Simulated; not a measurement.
# Sr9S3Sn3, PBE: a self-consistent calculation at fixed positions

Program: an electronic-structure code (development build), plane waves with its own PAW datasets. The cell is a slab in vacuum. It was generated, and needn't be a real material.

## Input

Lengths are in Å, energies in eV and positions fractional. Keys for the starting density, mixing and convergence are left out.

```yaml
crystal:
  lattice:
    - [5.299454, 0.0, 0.0]
    - [-0.089701, 5.241325, 0.0]
    - [0.0, 0.0, 31.10409464]
  atoms:
    - { symbol: Sr, position: [0.946406, 0.485805, 0.36754931] }
    - { symbol: Sr, position: [0.994468, 0.463154, 0.5426621] }
    - { symbol: Sr, position: [0.946195, 0.516728, 0.71836518] }
    - { symbol: Sr, position: [0.496742, 0.96697, 0.37756652] }
    - { symbol: Sr, position: [0.463173, 0.976591, 0.53885996] }
    - { symbol: Sr, position: [0.480017, 0.958534, 0.71894173] }
    - { symbol: Sr, position: [0.45602, 0.459255, 0.28001192] }
    - { symbol: Sr, position: [0.475293, 0.466696, 0.45044602] }
    - { symbol: Sr, position: [0.477153, 0.500519, 0.63751267] }
    - { symbol: S, position: [0.507065, 0.482787, 0.3671547] }
    - { symbol: S, position: [0.463683, 0.478878, 0.54749523] }
    - { symbol: S, position: [0.470217, 0.453856, 0.72048134] }
    - { symbol: Sn, position: [0.025143, 5.1e-05, 0.27951866] }
    - { symbol: Sn, position: [0.987657, 0.971998, 0.45400476] }
    - { symbol: Sn, position: [0.0092, 0.987787, 0.63162105] }
kpoints:
  mp_grid: { grid: [4, 4, 1], shift: [0.0, 0.0, 0.0] }
magnetization:
  spin_polarized: false
scf:
  occupations: { method: fermi_dirac }
hamiltonian:
  pseudopotentials: { kind: paw }
  xc: pbe
basis:
  ecutwfc: 420
```

## Result

- Free energy: -52687.0351 eV per cell, -3512.4690 eV per atom (its zero depends on the PAW datasets)
- Energy extrapolated to zero smearing: -52686.9113 eV per cell
- Valence electrons: 150
- k-points at the start of the run: 10
- Spin: not polarised

Electrons near each atom are the smooth valence density's integral over a sphere (radii in Å: Sr 1.40, S 1.32, Sn 1.40). The spheres may overlap, only waves up to 11 Å⁻¹ are summed, and the values aren't ionic charges.

| Atom | Electrons |
|---|---|
| Sr 1 | 8.28 |
| Sr 2 | 8.17 |
| Sr 3 | 8.16 |
| Sr 4 | 8.19 |
| Sr 5 | 8.16 |
| Sr 6 | 8.18 |
| Sr 7 | 8.02 |
| Sr 8 | 8.13 |
| Sr 9 | 8.14 |
| S 10 | 5.79 |
| S 11 | 5.65 |
| S 12 | 5.66 |
| Sn 13 | 12.13 |
| Sn 14 | 12.22 |
| Sn 15 | 12.18 |

Long-wave Fourier components of the smooth valence density, as its integral over the cell times exp(-iG·r), in electrons:

| h k l | d, Å | Re | Im |
|---|---|---|---|
| 0 0 1 | 31.104 | -90.6 | 0.75 |
| 0 0 2 | 15.552 | -7.82 | 1.19 |
| 0 0 3 | 10.368 | 30.9 | -4.01 |
| 0 0 4 | 7.776 | 7.34 | 4.26 |
| 0 0 5 | 6.221 | -17.7 | -1.35 |
| 1 0 0 | 5.299 | -1.29 | -5.14 |
| 0 1 0 | 5.241 | -0.89 | 0.01 |
| 1 0 1 | 5.223 | 0.13 | -2.45 |
| 1 0 -1 | 5.223 | 1.39 | 7.76 |
| 0 0 6 | 5.184 | -11.2 | -2.69 |
| 0 1 1 | 5.168 | -2.96 | -5.10 |
| 0 1 -1 | 5.168 | 3.09 | 4.73 |
| 1 0 2 | 5.016 | -3.37 | -1.27 |
| 1 0 -2 | 5.016 | 3.73 | 2.45 |

This state isn't known to be the ground state.
